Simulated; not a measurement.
# H4O8Se2, a composed functional: a self-consistent calculation at fixed positions

Program: an electronic-structure code (development build), plane waves with its own PAW datasets. The cell is a known structure type with other elements put in, at an estimated volume. It was generated, and needn't be a real material.

## Input

Lengths are in Å, energies in eV and positions fractional. Keys for the starting density, mixing and convergence are left out.

```yaml
crystal:
  lattice:
    - [4.129775, 2.421335, 0.0]
    - [4.129775, -2.421335, 0.0]
    - [-0.97532, -2.421335, -8.183039]
  atoms:
    - { symbol: H, position: [0.832, 0.514, 0.626] }
    - { symbol: H, position: [0.36, 0.794, 0.874] }
    - { symbol: H, position: [0.168, 0.486, 0.374] }
    - { symbol: H, position: [0.64, 0.206, 0.126] }
    - { symbol: O, position: [0.753, 0.257, 0.674] }
    - { symbol: O, position: [0.569, 0.921, 0.826] }
    - { symbol: O, position: [0.247, 0.743, 0.326] }
    - { symbol: O, position: [0.431, 0.079, 0.174] }
    - { symbol: O, position: [0.882, 0.697, 0.625] }
    - { symbol: O, position: [0.178, 0.743, 0.875] }
    - { symbol: O, position: [0.118, 0.303, 0.375] }
    - { symbol: O, position: [0.822, 0.257, 0.125] }
    - { symbol: Se, position: [0.778, 0.972, 0.75] }
    - { symbol: Se, position: [0.222, 0.028, 0.25] }
kpoints:
  mp_grid: { grid: [5, 5, 3], shift: [0.5, 0.5, 0.0] }
magnetization:
  spin_polarized: false
scf:
  occupations: { method: fermi_dirac, width: 0.019 }
  lower_state_search: "off"
hamiltonian:
  pseudopotentials: { kind: paw }
  xc: { exchange: { rpw86: 0.26, rpbe: 0.74 }, correlation: pbe }
basis:
  ecutwfc: 420
```

## Result

- Free energy: -15573.0809 eV per cell, -1112.3629 eV per atom (its zero depends on the PAW datasets)
- Energy extrapolated to zero smearing: -15573.0809 eV per cell
- Valence electrons: 84
- k-points at the start of the run: 38
- Spin: not polarised

Electrons near each atom are the smooth valence density's integral over a sphere (radii in Å: H 0.66, O 0.95, Se 1.40). The spheres may overlap, only waves up to 11 Å⁻¹ are summed, and the values aren't ionic charges.

| Atom | Electrons |
|---|---|
| H 1 | 0.94 |
| H 2 | 0.94 |
| H 3 | 0.94 |
| H 4 | 0.94 |
| O 5 | 6.21 |
| O 6 | 6.21 |
| O 7 | 6.21 |
| O 8 | 6.21 |
| O 9 | 5.96 |
| O 10 | 5.96 |
| O 11 | 5.96 |
| O 12 | 5.96 |
| Se 13 | 20.19 |
| Se 14 | 20.19 |

Long-wave Fourier components of the smooth valence density, as its integral over the cell times exp(-iG·r), in electrons:

| h k l | d, Å | Re | Im |
|---|---|---|---|
| 0 1 0 | 4.100 | 27.9 | 0.00 |
| 1 0 -1 | 4.100 | 27.9 | 0.00 |
| 0 0 2 | 4.091 | -36.4 | 0.00 |
| 0 1 1 | 3.984 | -7.09 | 0.00 |
| 1 0 0 | 3.984 | 7.09 | 0.00 |
| 1 1 -1 | 3.853 | 32.5 | 0.00 |
| 1 1 1 | 3.504 | -23.0 | 0.00 |
| 0 1 -1 | 3.414 | 20.6 | 0.00 |
| 1 0 -2 | 3.414 | -20.6 | 0.00 |
| 0 1 2 | 3.221 | -38.6 | 0.00 |
| 1 0 1 | 3.221 | -38.6 | 0.00 |
| 0 1 -2 | 2.654 | -12.0 | 0.00 |
| 1 0 -3 | 2.654 | -12.0 | 0.00 |
| 0 1 3 | 2.503 | -18.3 | 0.00 |

This state isn't known to be the ground state.
